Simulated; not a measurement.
# SnS2, RPBE with spin-orbit coupling: a self-consistent calculation at fixed positions

Program: an electronic-structure code (development build), plane waves with its own PAW datasets. The cell matches entry 7038070 of the Crystallography Open Database, at 1.018 times its volume per atom.

## Input

Lengths are in Å, energies in eV and positions fractional. Keys for the starting density, mixing and convergence are left out.

```yaml
crystal:
  lattice:
    - [3.62845261, 0.0, 0.0]
    - [-1.8142263, 3.14232829, 0.0]
    - [0.0, 0.0, 5.57743678]
  atoms:
    - { symbol: Sn, position: [0.0, 0.0, 0.0] }
    - { symbol: S, position: [0.3333, 0.6667, 0.7369] }
    - { symbol: S, position: [0.6667, 0.3333, 0.2631] }
kpoints:
  mp_grid: { grid: [6, 6, 3], shift: [0.0, 0.0, 0.5] }
magnetization:
  noncollinear: true
  spin_orbit: true
scf:
  occupations: { method: fermi_dirac }
hamiltonian:
  pseudopotentials: { kind: paw_fr }
  xc: rpbe
basis:
  ecutwfc: 420
```

## Result

- Free energy: -7846.8505 eV per cell, -2615.6168 eV per atom (its zero depends on the PAW datasets)
- Energy extrapolated to zero smearing: -7846.8504 eV per cell
- Valence electrons: 26
- k-points at the start of the run: 34
- Spin: spinor wavefunctions, with every site's spin moment under 0.01 μB

Electrons near each atom are the smooth valence density's integral over a sphere (radii in Å: Sn 1.40, S 1.32). The spheres may overlap, only waves up to 11 Å⁻¹ are summed, and the values aren't ionic charges.

| Atom | Electrons |
|---|---|
| Sn 1 | 12.29 |
| S 2 | 5.35 |
| S 3 | 5.35 |

Long-wave Fourier components of the smooth valence density, as its integral over the cell times exp(-iG·r), in electrons:

| h k l | d, Å | Re | Im |
|---|---|---|---|
| 0 0 1 | 5.577 | 10.7 | 0.00 |
| 1 -1 0 | 3.142 | 5.54 | 0.00 |
| 0 1 0 | 3.142 | 5.54 | 0.00 |
| 1 0 0 | 3.142 | 5.54 | 0.00 |
| 0 0 2 | 2.789 | 3.12 | 0.00 |
| 1 -1 1 | 2.738 | 3.76 | 0.00 |
| 1 -1 -1 | 2.738 | 11.5 | 0.00 |
| 0 1 1 | 2.738 | 3.75 | 0.00 |
| 0 1 -1 | 2.738 | 11.5 | 0.00 |
| 1 0 1 | 2.738 | 11.5 | 0.00 |
| 1 0 -1 | 2.738 | 3.75 | 0.00 |
| 1 -1 2 | 2.086 | 6.66 | 0.00 |
| 1 -1 -2 | 2.086 | 6.34 | 0.00 |
| 0 1 2 | 2.086 | 6.66 | 0.00 |

This state isn't known to be the ground state.
